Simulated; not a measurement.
# BGeOs3Lu, r2SCAN: a self-consistent calculation at fixed positions

Program: an electronic-structure code (development build), plane waves with its own PAW datasets. The cell is a crystal's, with a point defect. It was generated, and needn't be a real material.

## Input

Lengths are in Å, energies in eV and positions fractional. Keys for the starting density, mixing and convergence are left out.

```yaml
crystal:
  lattice:
    - [5.591855, 0.018117, -0.013112]
    - [-2.780238, 4.792078, -0.061653]
    - [-0.007365, -0.044239, 3.144012]
  atoms:
    - { symbol: B, position: [0.318047, 0.649822, 0.987369] }
    - { symbol: Ge, position: [0.675649, 0.326876, 0.994054] }
    - { symbol: Os, position: [0.491064, 0.997554, 0.497752] }
    - { symbol: Os, position: [0.515128, 0.522509, 0.463047] }
    - { symbol: Os, position: [0.011193, 0.529459, 0.512918] }
    - { symbol: Lu, position: [0.00396, 0.004878, 0.02379] }
kpoints:
  mp_grid: { grid: [4, 4, 6], shift: [0.5, 0.0, 0.5] }
magnetization:
  spin_polarized: false
scf:
  occupations: { method: gaussian, width: 0.069 }
  lower_state_search: "off"
hamiltonian:
  pseudopotentials: { kind: paw }
  xc: r2scan
basis:
  ecutwfc: 500
```

## Result

- Free energy: -53395.1520 eV per cell, -8899.1920 eV per atom (its zero depends on the PAW datasets)
- Energy extrapolated to zero smearing: -53395.1492 eV per cell
- Valence electrons: 90
- k-points at the start of the run: 48
- Spin: not polarised

Electrons near each atom are the smooth valence density's integral over a sphere (radii in Å: B 1.15, Ge 1.40, Os 1.40, Lu 1.40). The spheres may overlap, only waves up to 11 Å⁻¹ are summed, and the values aren't ionic charges.

| Atom | Electrons |
|---|---|
| B 1 | 3.19 |
| Ge 2 | 14.93 |
| Os 3 | 15.41 |
| Os 4 | 15.31 |
| Os 5 | 15.45 |
| Lu 6 | 22.87 |

Long-wave Fourier components of the smooth valence density, as its integral over the cell times exp(-iG·r), in electrons:

| h k l | d, Å | Re | Im |
|---|---|---|---|
| 1 0 0 | 4.845 | 2.16 | 7.68 |
| 1 -1 0 | 4.818 | 0.50 | -9.02 |
| 0 1 0 | 4.800 | 1.93 | -5.04 |
| 0 0 1 | 3.143 | 0.43 | -3.72 |
| 2 -1 0 | 2.796 | 18.2 | -0.79 |
| 1 1 0 | 2.785 | 18.2 | -1.19 |
| 1 -2 0 | 2.770 | 17.9 | -0.20 |
| 0 1 -1 | 2.664 | 18.1 | -8.73 |
| 1 0 -1 | 2.659 | 19.0 | 6.85 |
| 1 -1 1 | 2.645 | 18.3 | -10.4 |
| 1 -1 -1 | 2.620 | 17.4 | -0.39 |
| 1 0 1 | 2.615 | 18.6 | 6.87 |
| 0 1 1 | 2.596 | 18.2 | -11.6 |
| 2 0 0 | 2.423 | 30.0 | -8.44 |

This state isn't known to be the ground state.
